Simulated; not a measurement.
# Pd2Ga2, PBE: a self-consistent calculation at fixed positions

Program: an electronic-structure code (development build), plane waves with its own PAW datasets. The cell is a crystal's, with a point defect. It was generated, and needn't be a real material.

## Input

Lengths are in Å, energies in eV and positions fractional. Keys for the starting density, mixing and convergence are left out.

```yaml
crystal:
  lattice:
    - [-0.034551, 4.354792, 0.026796]
    - [4.308766, -0.034551, -0.024633]
    - [2.166289, 2.128378, -5.047857]
  atoms:
    - { symbol: Pd, position: [0.719933, 0.315619, 0.476785] }
    - { symbol: Pd, position: [0.177642, 0.745305, 0.521609] }
    - { symbol: Ga, position: [0.374371, 0.348685, 0.259124] }
    - { symbol: Ga, position: [0.654624, 0.585096, 0.756063] }
kpoints:
  mp_grid: { grid: [5, 5, 4], shift: [0.5, 0.5, 0.0] }
magnetization:
  spin_polarized: false
scf:
  occupations: { method: fermi_dirac }
  lower_state_search: "off"
hamiltonian:
  pseudopotentials: { kind: paw }
  xc: pbe
basis:
  ecutwfc: 420
```

## Result

- Free energy: -21511.3562 eV per cell, -5377.8391 eV per atom (its zero depends on the PAW datasets)
- Energy extrapolated to zero smearing: -21511.3322 eV per cell
- Valence electrons: 62
- k-points at the start of the run: 51
- Spin: not polarised

Electrons near each atom are the smooth valence density's integral over a sphere (radii in Å: Pd 1.40, Ga 1.40). The spheres may overlap, only waves up to 11 Å⁻¹ are summed, and the values aren't ionic charges.

| Atom | Electrons |
|---|---|
| Pd 1 | 17.36 |
| Pd 2 | 17.45 |
| Ga 3 | 12.25 |
| Ga 4 | 12.46 |

Long-wave Fourier components of the smooth valence density, as the integral over the cell of the density times exp(-iG·r), in electrons:

| h k l | d, Å | Re | Im |
|---|---|---|---|
| 0 0 1 | 5.048 | -30.5 | -0.14 |
| 1 0 0 | 4.016 | -9.54 | 2.38 |
| 1 0 1 | 3.980 | -15.4 | 2.24 |
| 0 1 1 | 3.979 | -11.4 | -2.62 |
| 0 1 0 | 3.946 | -20.8 | -1.96 |
| 1 -1 0 | 3.087 | -3.13 | -17.1 |
| 1 1 1 | 3.038 | -4.52 | -1.88 |
| 1 0 -1 | 2.679 | 7.71 | -2.39 |
| 0 1 2 | 2.667 | 13.8 | 1.21 |
| 1 -1 -1 | 2.654 | 15.8 | 10.8 |
| 1 0 2 | 2.647 | 7.88 | -3.06 |
| 0 1 -1 | 2.638 | 18.3 | 1.47 |
| 1 -1 1 | 2.614 | 19.4 | 9.24 |
| 1 1 0 | 2.604 | 18.2 | 2.45 |

This state isn't known to be the ground state.
